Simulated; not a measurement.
# Pt2CdSr2, PBE: a self-consistent calculation at fixed positions

Program: an electronic-structure code (development build), plane waves with its own PAW datasets. The cell is strained, with displaced atoms. It was generated, and needn't be a real material.

## Input

Lengths are in Å, energies in eV and positions fractional. Keys for the starting density, mixing and convergence are left out.

```yaml
crystal:
  lattice:
    - [-2.202285, 2.952175, 4.704723]
    - [4.575712, 0.055465, 0.049105]
    - [2.274483, 2.922566, -4.649764]
  atoms:
    - { symbol: Pt, position: [0.729984, 0.511443, 0.722074] }
    - { symbol: Pt, position: [0.268278, 0.516306, 0.252782] }
    - { symbol: Cd, position: [0.00469, 0.994986, 0.000284] }
    - { symbol: Sr, position: [0.702979, 0.205249, 0.302687] }
    - { symbol: Sr, position: [0.296782, 0.782832, 0.703539] }
kpoints:
  mp_grid: { grid: [4, 4, 4], shift: [0.0, 0.5, 0.0] }
magnetization:
  spin_polarized: false
scf:
  occupations: { method: fermi_dirac }
  lower_state_search: "off"
hamiltonian:
  pseudopotentials: { kind: paw }
  xc: pbe
basis:
  ecutwfc: 420
```

## Result

- Free energy: -40392.6024 eV per cell, -8078.5205 eV per atom (its zero depends on the PAW datasets)
- Energy extrapolated to zero smearing: -40392.5710 eV per cell
- Valence electrons: 76
- k-points at the start of the run: 32
- Spin: not polarised

Electrons near each atom are the smooth valence density's integral over a sphere (radii in Å: Pt 1.40, Cd 1.40, Sr 1.40). The spheres may overlap, only waves up to 11 Å⁻¹ are summed, and the values aren't ionic charges.

| Atom | Electrons |
|---|---|
| Pt 1 | 16.93 |
| Pt 2 | 16.95 |
| Cd 3 | 18.87 |
| Sr 4 | 8.07 |
| Sr 5 | 8.07 |

Long-wave Fourier components of the smooth valence density, as its integral over the cell times exp(-iG·r), in electrons:

| h k l | d, Å | Re | Im |
|---|---|---|---|
| 1 0 0 | 5.021 | 9.28 | -0.52 |
| 0 0 1 | 4.941 | 9.77 | -0.17 |
| 1 0 -1 | 4.700 | 34.6 | -2.86 |
| 0 1 0 | 4.147 | -8.40 | 3.03 |
| 1 -1 -1 | 4.080 | -7.03 | -1.39 |
| 0 1 1 | 3.651 | 6.57 | 0.22 |
| 1 -1 0 | 3.567 | 6.39 | -0.26 |
| 1 0 1 | 2.936 | 1.56 | -2.35 |
| 1 1 0 | 2.923 | 23.8 | 0.08 |
| 0 1 -1 | 2.849 | 22.0 | 0.56 |
| 1 -1 -2 | 2.845 | 21.5 | -0.84 |
| 2 -1 -1 | 2.834 | 22.3 | -1.20 |
| 2 0 -1 | 2.786 | 16.5 | -0.40 |
| 1 0 -2 | 2.744 | 17.7 | 0.14 |

This state isn't known to be the ground state.
